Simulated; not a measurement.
# BaY2NiO5, r2SCAN: a self-consistent calculation at fixed positions

Program: an electronic-structure code (development build), plane waves with its own PAW datasets. The cell matches entry 1546944 of the Crystallography Open Database, at 0.989 times its volume per atom.

## Input

Lengths are in Å, energies in eV and positions fractional. Keys for the starting density, mixing and convergence are left out.

```yaml
crystal:
  lattice:
    - [0.0, 5.740152, 0.0]
    - [3.747389, 0.0, 0.0]
    - [1.873695, 2.870076, -5.641012]
  atoms:
    - { symbol: Ba, position: [0.5, 0.0, 0.0] }
    - { symbol: "Y", position: [0.2027, 0.2027, 0.5946] }
    - { symbol: "Y", position: [0.7973, 0.7973, 0.4054] }
    - { symbol: Ni, position: [0.0, 0.5, 0.0] }
    - { symbol: O, position: [0.3895, 0.6487, 0.7026] }
    - { symbol: O, position: [0.9079, 0.6487, 0.7026] }
    - { symbol: O, position: [0.6105, 0.3513, 0.2974] }
    - { symbol: O, position: [0.0921, 0.3513, 0.2974] }
    - { symbol: O, position: [0.0, 0.0, 0.0] }
kpoints:
  mp_grid: { grid: [4, 5, 3], shift: [0.5, 0.0, 0.5] }
magnetization:
  spin_polarized: false
scf:
  occupations: { method: cold, width: 0.1003 }
  lower_state_search: "off"
hamiltonian:
  pseudopotentials: { kind: paw }
  xc: r2scan
basis:
  ecutwfc: 500
```

## Result

- Free energy: -22385.4627 eV per cell, -2487.2736 eV per atom (its zero depends on the PAW datasets)
- Energy extrapolated to zero smearing: -22385.4607 eV per cell
- Valence electrons: 80
- k-points at the start of the run: 30
- Spin: not polarised

Electrons near each atom are the smooth valence density's integral over a sphere (radii in Å: Ba 1.40, Y 1.40, Ni 1.38, O 0.95). The spheres may overlap, only waves up to 11 Å⁻¹ are summed, and the values aren't ionic charges.

| Atom | Electrons |
|---|---|
| Ba 1 | 7.35 |
| Y 2 | 9.04 |
| Y 3 | 9.04 |
| Ni 4 | 18.12 |
| O 5 | 5.71 |
| O 6 | 5.71 |
| O 7 | 5.71 |
| O 8 | 5.71 |
| O 9 | 5.83 |

Long-wave Fourier components of the smooth valence density, as its integral over the cell times exp(-iG·r), in electrons:

| h k l | d, Å | Re | Im |
|---|---|---|---|
| 0 0 1 | 5.641 | 8.35 | 0.00 |
| 1 0 0 | 5.116 | 20.6 | 0.00 |
| 1 0 1 | 5.116 | 20.6 | 0.00 |
| 0 1 0 | 3.556 | -13.4 | 0.00 |
| 0 1 1 | 3.556 | -13.4 | 0.00 |
| 1 0 2 | 3.146 | 5.06 | 0.00 |
| 1 0 -1 | 3.146 | 5.06 | 0.00 |
| 1 1 1 | 3.138 | -2.71 | 0.00 |
| 1 -1 0 | 3.138 | -2.71 | 0.00 |
| 2 0 1 | 2.870 | 13.1 | 0.00 |
| 0 0 2 | 2.821 | 9.70 | 0.00 |
| 1 1 0 | 2.742 | -19.2 | 0.00 |
| 1 1 2 | 2.742 | -19.2 | 0.00 |
| 1 -1 1 | 2.742 | -19.2 | 0.00 |

This state isn't known to be the ground state.
